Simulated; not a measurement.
# HgCu2I4, a composed functional: a self-consistent calculation at fixed positions

Program: an electronic-structure code (development build), plane waves with its own PAW datasets. The cell matches entry 1010460 of the Crystallography Open Database, at 0.986 times its volume per atom.

## Input

Lengths are in Å, energies in eV and positions fractional. Keys for the starting density, mixing and convergence are left out.

```yaml
crystal:
  lattice:
    - [6.051137, 0.0, 0.0]
    - [0.0, 6.051137, 0.0]
    - [0.0, 0.0, 6.105876]
  atoms:
    - { symbol: Hg, position: [0.0, 0.0, 0.0] }
    - { symbol: Cu, position: [0.0, 0.5, 0.5] }
    - { symbol: Cu, position: [0.5, 0.0, 0.5] }
    - { symbol: I, position: [0.255, 0.255, 0.275] }
    - { symbol: I, position: [0.255, 0.745, 0.725] }
    - { symbol: I, position: [0.745, 0.745, 0.275] }
    - { symbol: I, position: [0.745, 0.255, 0.725] }
kpoints:
  mp_grid: { grid: [3, 3, 3], shift: [0.5, 0.5, 0.5] }
magnetization:
  spin_polarized: false
scf:
  occupations: { method: methfessel_paxton, width: 0.0594 }
  lower_state_search: "off"
hamiltonian:
  pseudopotentials: { kind: paw }
  xc: { exchange: r2scan, correlation: pbe }
basis:
  ecutwfc: 500
```

## Result

- Free energy: -57199.3781 eV per cell, -8171.3397 eV per atom (its zero depends on the PAW datasets)
- Energy extrapolated to zero smearing: -57199.3781 eV per cell
- Valence electrons: 126
- k-points at the start of the run: 6
- Spin: not polarised

Electrons near each atom are the smooth valence density's integral over a sphere (radii in Å: Hg 1.40, Cu 1.40, I 1.40). The spheres may overlap, only waves up to 11 Å⁻¹ are summed, and the values aren't ionic charges.

| Atom | Electrons |
|---|---|
| Hg 1 | 18.60 |
| Cu 2 | 18.59 |
| Cu 3 | 18.59 |
| I 4 | 15.21 |
| I 5 | 15.21 |
| I 6 | 15.21 |
| I 7 | 15.21 |

Long-wave Fourier components of the smooth valence density, as the integral over the cell of the density times exp(-iG·r), in electrons:

| h k l | d, Å | Re | Im |
|---|---|---|---|
| 0 0 1 | 6.106 | -26.9 | 0.00 |
| 0 1 0 | 6.051 | 15.6 | 0.00 |
| 1 0 0 | 6.051 | 15.6 | 0.00 |
| 0 1 1 | 4.298 | 15.7 | 0.00 |
| 0 1 -1 | 4.298 | 15.7 | 0.00 |
| 1 0 1 | 4.298 | 15.7 | 0.00 |
| 1 0 -1 | 4.298 | 15.7 | 0.00 |
| 1 1 0 | 4.279 | -17.3 | 0.00 |
| 1 -1 0 | 4.279 | -17.3 | 0.00 |
| 1 1 1 | 3.504 | 45.1 | 45.0 |
| 1 1 -1 | 3.504 | 45.1 | -45.0 |
| 1 -1 1 | 3.504 | 45.1 | -45.0 |
| 1 -1 -1 | 3.504 | 45.1 | 45.0 |
| 0 0 2 | 3.053 | 3.14 | 0.00 |

This state isn't known to be the ground state.
